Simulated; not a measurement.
# K2Zr2Cu2S6, PBEsol: a self-consistent calculation at fixed positions

Program: an electronic-structure code (development build), plane waves with its own PAW datasets. The cell is a known structure type with other elements put in, at an estimated volume. It was generated, and needn't be a real material.

## Input

Lengths are in Å, energies in eV and positions fractional. Keys for the starting density, mixing and convergence are left out.

```yaml
crystal:
  lattice:
    - [3.896995, 0.0, 0.0]
    - [1.948498, -6.817362, 0.0]
    - [0.0, 0.0, -10.098272]
  atoms:
    - { symbol: K, position: [0.74254, 0.51492, 0.75] }
    - { symbol: K, position: [0.25746, 0.48508, 0.25] }
    - { symbol: Zr, position: [0.0, 0.0, 0.0] }
    - { symbol: Zr, position: [0.0, 0.0, 0.5] }
    - { symbol: Cu, position: [0.46512, 0.06976, 0.75] }
    - { symbol: Cu, position: [0.53488, 0.93024, 0.25] }
    - { symbol: S, position: [0.0628, 0.8744, 0.75] }
    - { symbol: S, position: [0.9372, 0.1256, 0.25] }
    - { symbol: S, position: [0.3746, 0.2508, 0.93955] }
    - { symbol: S, position: [0.6254, 0.7492, 0.43955] }
    - { symbol: S, position: [0.6254, 0.7492, 0.06045] }
    - { symbol: S, position: [0.3746, 0.2508, 0.56045] }
kpoints:
  mp_grid: { grid: [5, 3, 2], shift: [0.5, 0.0, 0.5] }
magnetization:
  spin_polarized: false
scf:
  occupations: { method: fermi_dirac }
  lower_state_search: "off"
hamiltonian:
  pseudopotentials: { kind: paw }
  xc: pbesol
basis:
  ecutwfc: 420
```

## Result

- Free energy: -29791.5862 eV per cell, -2482.6322 eV per atom (its zero depends on the PAW datasets)
- Energy extrapolated to zero smearing: -29791.5843 eV per cell
- Valence electrons: 116
- k-points at the start of the run: 8
- Spin: not polarised

Electrons near each atom are the smooth valence density's integral over a sphere (radii in Å: K 1.40, Zr 1.40, Cu 1.40, S 1.32). The spheres may overlap, only waves up to 11 Å⁻¹ are summed, and the values aren't ionic charges.

| Atom | Electrons |
|---|---|
| K 1 | 7.84 |
| K 2 | 7.84 |
| Zr 3 | 9.84 |
| Zr 4 | 9.84 |
| Cu 5 | 18.83 |
| Cu 6 | 18.83 |
| S 7 | 5.42 |
| S 8 | 5.42 |
| S 9 | 5.35 |
| S 10 | 5.35 |
| S 11 | 5.35 |
| S 12 | 5.35 |

Long-wave Fourier components of the smooth valence density, as its integral over the cell times exp(-iG·r), in electrons:

| h k l | d, Å | Re | Im |
|---|---|---|---|
| 0 1 0 | 6.817 | 44.3 | 0.00 |
| 0 1 1 | 5.650 | 13.7 | 0.00 |
| 0 1 -1 | 5.650 | -13.7 | 0.00 |
| 0 0 2 | 5.049 | -26.2 | 0.00 |
| 0 1 2 | 4.058 | -6.99 | 0.00 |
| 0 1 -2 | 4.058 | -6.99 | 0.00 |
| 1 0 0 | 3.747 | -20.6 | 0.00 |
| 1 1 0 | 3.747 | -20.6 | 0.00 |
| 1 0 1 | 3.513 | 1.37 | 0.00 |
| 1 0 -1 | 3.513 | -1.37 | 0.00 |
| 1 1 1 | 3.513 | -1.37 | 0.00 |
| 1 1 -1 | 3.513 | 1.37 | 0.00 |
| 0 2 0 | 3.409 | 31.0 | 0.00 |
| 0 2 1 | 3.230 | 19.1 | 0.00 |

This state isn't known to be the ground state.
